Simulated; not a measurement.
# O4Se2Ge4, PBE: a self-consistent calculation at fixed positions

Program: an electronic-structure code (development build), plane waves with its own PAW datasets. The cell is a known structure type with other elements put in, then strained and with its atoms displaced. It was generated, and needn't be a real material.

## Input

Lengths are in Å, energies in eV and positions fractional. Keys for the starting density, mixing and convergence are left out.

```yaml
crystal:
  lattice:
    - [6.43043, -0.003874, 0.017108]
    - [-0.003874, 6.464397, -0.067414]
    - [0.009816, -0.038679, 3.629576]
  atoms:
    - { symbol: O, position: [0.166759, 0.637571, 0.514472] }
    - { symbol: O, position: [0.309877, 0.182386, 0.531582] }
    - { symbol: O, position: [0.803761, 0.324117, 0.408044] }
    - { symbol: O, position: [0.694126, 0.821093, 0.561032] }
    - { symbol: Se, position: [0.990606, 0.993655, 0.977627] }
    - { symbol: Se, position: [0.506998, 0.485513, 0.950643] }
    - { symbol: Ge, position: [0.371451, 0.895933, 0.994338] }
    - { symbol: Ge, position: [0.114858, 0.423922, 0.967655] }
    - { symbol: Ge, position: [0.630708, 0.064398, 0.978022] }
    - { symbol: Ge, position: [0.907711, 0.682111, 0.043362] }
kpoints:
  mp_grid: { grid: [3, 3, 5], shift: [0.5, 0.0, 0.5] }
magnetization:
  spin_polarized: false
scf:
  occupations: { method: fermi_dirac }
  lower_state_search: "off"
hamiltonian:
  pseudopotentials: { kind: paw }
  xc: pbe
basis:
  ecutwfc: 420
```

## Result

- Free energy: -30372.4882 eV per cell, -3037.2488 eV per atom (its zero depends on the PAW datasets)
- Energy extrapolated to zero smearing: -30372.3838 eV per cell
- Valence electrons: 112
- k-points at the start of the run: 23
- Spin: not polarised

Electrons near each atom are the smooth valence density's integral over a sphere (radii in Å: O 0.95, Se 1.40, Ge 1.40). The spheres may overlap, only waves up to 11 Å⁻¹ are summed, and the values aren't ionic charges.

| Atom | Electrons |
|---|---|
| O 1 | 5.47 |
| O 2 | 5.36 |
| O 3 | 5.34 |
| O 4 | 5.47 |
| Se 5 | 15.32 |
| Se 6 | 14.63 |
| Ge 7 | 13.05 |
| Ge 8 | 12.84 |
| Ge 9 | 13.20 |
| Ge 10 | 13.25 |

Long-wave Fourier components of the smooth valence density, as its integral over the cell times exp(-iG·r), in electrons:

| h k l | d, Å | Re | Im |
|---|---|---|---|
| 0 1 0 | 6.463 | 3.80 | 6.78 |
| 1 0 0 | 6.430 | 3.39 | 0.67 |
| 1 -1 0 | 4.561 | -1.06 | 0.95 |
| 1 1 0 | 4.556 | -4.74 | 11.6 |
| 0 0 1 | 3.629 | 46.3 | 6.99 |
| 0 2 0 | 3.232 | 21.7 | 5.24 |
| 2 0 0 | 3.215 | 13.8 | -1.25 |
| 0 1 -1 | 3.193 | 5.27 | 5.12 |
| 1 0 1 | 3.168 | 5.44 | -4.75 |
| 1 0 -1 | 3.153 | -1.97 | 5.72 |
| 0 1 1 | 3.136 | 6.37 | 7.07 |
| 1 -2 0 | 2.889 | -13.2 | -0.79 |
| 1 2 0 | 2.886 | 0.95 | -8.34 |
| 2 -1 0 | 2.880 | 7.82 | 3.21 |

This state isn't known to be the ground state.
